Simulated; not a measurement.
# Ta2O5, a composed functional: a self-consistent calculation at fixed positions

Program: an electronic-structure code (development build), plane waves with its own PAW datasets. The cell is strained, with displaced atoms. It was generated, and needn't be a real material.

## Input

Lengths are in Å, energies in eV and positions fractional. Keys for the starting density, mixing and convergence are left out.

```yaml
crystal:
  lattice:
    - [2.67759992, 2.37636471, 0.02055932]
    - [2.71249477, -2.4151663, -0.01066803]
    - [1.87538806, -0.05052825, -5.54669192]
  atoms:
    - { symbol: Ta, position: [0.21160871, 0.21842102, 0.72730152] }
    - { symbol: Ta, position: [0.78277059, 0.78455358, 0.26864352] }
    - { symbol: O, position: [0.36003579, 0.02769733, 0.06378316] }
    - { symbol: O, position: [0.98156859, 0.64635367, 0.93068838] }
    - { symbol: O, position: [0.77500336, 0.4094028, 0.67679708] }
    - { symbol: O, position: [0.59550581, 0.225904, 0.32519626] }
    - { symbol: O, position: [0.20169078, 0.80490957, 0.50175342] }
kpoints:
  mp_grid: { grid: [3, 3, 2], shift: [0, 0, 0] }
magnetization:
  spin_polarized: false
scf:
  occupations: { method: fermi_dirac }
hamiltonian:
  pseudopotentials: { kind: paw }
  xc:
    exchange: pbe
    correlation: pbe
    exx: { coeff: 0.352, omega: 0.224 }
basis:
  ecutwfc: 420
```

## Result

The hybrid ran on the mesh above. Its free energy and density were then corrected to a 5×5×3 mesh, by adding the change that a PBE run showed between the two meshes.

- Free energy: -22702.9422 eV per cell, -3243.2775 eV per atom (its zero depends on the PAW datasets)
- Valence electrons: 56
- k-points at the start of the run: 10
- Spin: not polarised

Electrons near each atom are the smooth valence density's integral over a sphere (radii in Å: Ta 1.40, O 0.95). The spheres may overlap, only waves up to 11 Å⁻¹ are summed, and the values aren't ionic charges.

| Atom | Electrons |
|---|---|
| Ta 1 | 11.79 |
| Ta 2 | 11.59 |
| O 3 | 5.78 |
| O 4 | 5.77 |
| O 5 | 6.03 |
| O 6 | 5.98 |
| O 7 | 5.82 |

Long-wave Fourier components of the smooth valence density, as its integral over the cell times exp(-iG·r), in electrons:

| h k l | d, Å | Re | Im |
|---|---|---|---|
| 0 0 1 | 5.550 | -2.85 | 0.24 |
| 0 1 0 | 3.511 | 3.19 | 0.19 |
| 1 0 0 | 3.478 | 3.18 | -0.27 |
| 0 1 1 | 3.331 | 10.9 | -5.79 |
| 1 0 1 | 3.268 | 11.0 | 6.12 |
| 0 0 2 | 2.775 | -6.14 | -0.12 |
| 1 0 -1 | 2.706 | -6.85 | -8.19 |
| 0 1 -1 | 2.701 | -6.44 | 8.14 |
| 1 1 1 | 2.665 | -1.11 | 0.46 |
| 1 1 0 | 2.555 | -7.81 | -0.03 |
| 0 1 2 | 2.469 | -1.83 | 7.44 |
| 1 0 2 | 2.428 | -2.53 | -7.85 |
| 1 -1 0 | 2.395 | -2.53 | -14.2 |
| 1 1 2 | 2.275 | -3.92 | 0.35 |

This state isn't known to be the ground state.
